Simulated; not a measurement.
# Al4Sr, r2SCAN: a self-consistent calculation at fixed positions

Program: an electronic-structure code (development build), plane waves with its own PAW datasets. The cell matches entry 3000256 of the Crystallography Open Database, at 1.046 times its volume per atom.

## Input

Lengths are in Å, energies in eV and positions fractional. Keys for the starting density, mixing and convergence are left out.

```yaml
crystal:
  lattice:
    - [-2.27805798, 2.27805798, 5.68687325]
    - [2.27805798, -2.27805798, 5.68687325]
    - [2.27805798, 2.27805798, -5.68687325]
  atoms:
    - { symbol: Al, position: [0.75, 0.25, 0.5] }
    - { symbol: Al, position: [0.25, 0.75, 0.5] }
    - { symbol: Al, position: [0.39572, 0.39572, 0.0] }
    - { symbol: Al, position: [0.60428, 0.60428, 0.0] }
    - { symbol: Sr, position: [0.0, 0.0, 0.0] }
kpoints:
  mp_grid: { grid: [4, 4, 6], shift: [0.0, 0.0, 0.0] }
magnetization:
  spin_polarized: false
scf:
  occupations: { method: cold, width: 0.0195 }
  lower_state_search: "off"
hamiltonian:
  pseudopotentials: { kind: paw }
  xc: r2scan
basis:
  ecutwfc: 500
```

## Result

- Free energy: -5717.6536 eV per cell, -1143.5307 eV per atom (its zero depends on the PAW datasets)
- Energy extrapolated to zero smearing: -5717.6536 eV per cell
- Valence electrons: 22
- k-points at the start of the run: 34
- Spin: not polarised

Electrons near each atom are the smooth valence density's integral over a sphere (radii in Å: Al 1.40, Sr 1.40). The spheres may overlap, only waves up to 11 Å⁻¹ are summed, and the values aren't ionic charges.

| Atom | Electrons |
|---|---|
| Al 1 | 1.89 |
| Al 2 | 1.89 |
| Al 3 | 2.12 |
| Al 4 | 2.12 |
| Sr 5 | 8.02 |

Long-wave Fourier components of the smooth valence density, as its integral over the cell times exp(-iG·r), in electrons:

| h k l | d, Å | Re | Im |
|---|---|---|---|
| 1 1 -1 | 5.687 | 4.81 | 0.00 |
| 1 0 0 | 4.229 | 4.20 | 0.00 |
| 1 0 -1 | 4.229 | 4.21 | 0.00 |
| 0 1 0 | 4.229 | 4.20 | 0.00 |
| 0 1 -1 | 4.229 | 4.21 | 0.00 |
| 0 0 1 | 3.222 | 4.95 | 0.00 |
| 1 -1 0 | 3.222 | 4.92 | 0.00 |
| 1 2 -2 | 2.914 | 4.79 | 0.00 |
| 2 1 -1 | 2.914 | 4.79 | 0.00 |
| 1 2 -1 | 2.914 | 4.79 | 0.00 |
| 2 1 -2 | 2.914 | 4.79 | 0.00 |
| 2 2 -2 | 2.843 | 4.27 | 0.00 |
| 0 2 -1 | 2.803 | 5.05 | 0.00 |
| 1 1 0 | 2.803 | 5.06 | 0.00 |

This state isn't known to be the ground state.
